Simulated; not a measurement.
# Cd3Li3, r2SCAN: a self-consistent calculation at fixed positions

Program: an electronic-structure code (development build), plane waves with its own PAW datasets. The cell is a slab in vacuum. It was generated, and needn't be a real material.

## Input

Lengths are in Å, energies in eV and positions fractional. Keys for the starting density, mixing and convergence are left out.

```yaml
crystal:
  lattice:
    - [4.757683, 0.0, 0.0]
    - [2.507267, -4.140992, 0.0]
    - [0.0, 0.0, 21.64686156]
  atoms:
    - { symbol: Cd, position: [0.447123, 0.420069, 0.39266662] }
    - { symbol: Cd, position: [0.103839, 0.056461, 0.47327587] }
    - { symbol: Cd, position: [0.791389, 0.717988, 0.5622759] }
    - { symbol: Li, position: [0.754872, 0.780935, 0.42684821] }
    - { symbol: Li, position: [0.389795, 0.436658, 0.52011655] }
    - { symbol: Li, position: [0.106745, 0.065317, 0.60733338] }
kpoints:
  mp_grid: { grid: [5, 4, 1], shift: [0.0, 0.0, 0.0] }
magnetization:
  spin_polarized: false
scf:
  occupations: { method: gaussian, width: 0.0349 }
  lower_state_search: "off"
hamiltonian:
  pseudopotentials: { kind: paw }
  xc: r2scan
efield:
  axis: 3
  dipole_correction: true
basis:
  ecutwfc: 500
```

## Result

- Free energy: -25419.3229 eV per cell, -4236.5538 eV per atom (its zero depends on the PAW datasets)
- Energy extrapolated to zero smearing: -25419.3202 eV per cell
- Valence electrons: 69
- k-points at the start of the run: 11
- Spin: not polarised

Electrons near each atom are the smooth valence density's integral over a sphere (radii in Å: Cd 1.40, Li 1.40). The spheres may overlap, only waves up to 11 Å⁻¹ are summed, and the values aren't ionic charges.

| Atom | Electrons |
|---|---|
| Cd 1 | 18.66 |
| Cd 2 | 18.72 |
| Cd 3 | 18.71 |
| Li 4 | 2.62 |
| Li 5 | 2.68 |
| Li 6 | 2.42 |

Long-wave Fourier components of the smooth valence density, as its integral over the cell times exp(-iG·r), in electrons:

| h k l | d, Å | Re | Im |
|---|---|---|---|
| 0 0 1 | 21.647 | -61.2 | -7.23 |
| 0 0 2 | 10.823 | 41.3 | 10.3 |
| 0 0 3 | 7.216 | -17.2 | -7.69 |
| 0 0 4 | 5.412 | -2.61 | 0.98 |
| 0 0 5 | 4.329 | 13.0 | 5.83 |
| 1 1 0 | 4.180 | 3.17 | -0.17 |
| 0 1 0 | 4.141 | -1.86 | 2.88 |
| 1 1 1 | 4.104 | 3.88 | -10.3 |
| 1 1 -1 | 4.104 | -7.70 | 14.9 |
| 1 0 0 | 4.070 | 1.81 | -0.02 |
| 0 1 1 | 4.067 | -10.9 | 2.23 |
| 0 1 -1 | 4.067 | 9.35 | -9.00 |
| 1 0 1 | 4.000 | -13.0 | 9.30 |
| 1 0 -1 | 4.000 | 4.52 | -9.58 |

This state isn't known to be the ground state.
